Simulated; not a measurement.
# Ag, r2SCAN: a self-consistent calculation at fixed positions

Program: an electronic-structure code (development build), plane waves with its own PAW datasets. The system is an isolated atom, molecule or cluster in a periodic box.

## Input

Lengths are in Å, energies in eV and positions fractional. Keys for the starting density, mixing and convergence are left out.

```yaml
crystal:
  lattice:
    - [8.341983, 0.0, 0.0]
    - [0.0, 11.227774, 0.0]
    - [0.0, 0.0, 8.348282]
  atoms:
    - { symbol: Ag, position: [0.182479, 0.459629, 0.595764] }
kpoints:
  mp_grid: { grid: [1, 1, 1], shift: [0.0, 0.0, 0.0] }
magnetization:
  spin_polarized: false
scf:
  occupations: { method: gaussian, width: 0.041 }
  lower_state_search: "off"
hamiltonian:
  pseudopotentials: { kind: paw }
  xc: r2scan
basis:
  ecutwfc: 500
```

## Result

- Free energy: -7600.7498 eV per cell, -7600.7498 eV per atom (its zero depends on the PAW datasets)
- Energy extrapolated to zero smearing: -7600.7382 eV per cell
- Valence electrons: 19
- k-points at the start of the run: 1
- Spin: not polarised

Electrons near each atom are the smooth valence density's integral over a sphere (radii in Å: Ag 1.40). The spheres may overlap, only waves up to 11 Å⁻¹ are summed, and the values aren't ionic charges.

| Atom | Electrons |
|---|---|
| Ag 1 | 17.81 |

Long-wave Fourier components of the smooth valence density, as its integral over the cell times exp(-iG·r), in electrons:

| h k l | d, Å | Re | Im |
|---|---|---|---|
| 0 1 0 | 11.228 | -17.8 | -4.61 |
| 0 0 1 | 8.348 | -14.7 | 10.1 |
| 1 0 0 | 8.342 | 7.36 | -16.3 |
| 0 1 1 | 6.699 | 16.3 | -5.91 |
| 0 1 -1 | 6.699 | 11.4 | 13.1 |
| 1 1 0 | 6.696 | -10.9 | 13.5 |
| 1 -1 0 | 6.696 | -2.94 | 17.1 |
| 1 0 1 | 5.901 | 2.98 | 16.6 |
| 1 0 -1 | 5.901 | -14.4 | 8.75 |
| 0 2 0 | 5.614 | 14.6 | 8.11 |
| 1 1 1 | 5.223 | 1.25 | -16.3 |
| 1 1 -1 | 5.223 | 15.7 | -4.70 |
| 1 -1 1 | 5.223 | -6.85 | -14.9 |
| 1 -1 -1 | 5.223 | 11.4 | -11.7 |

This state isn't known to be the ground state.
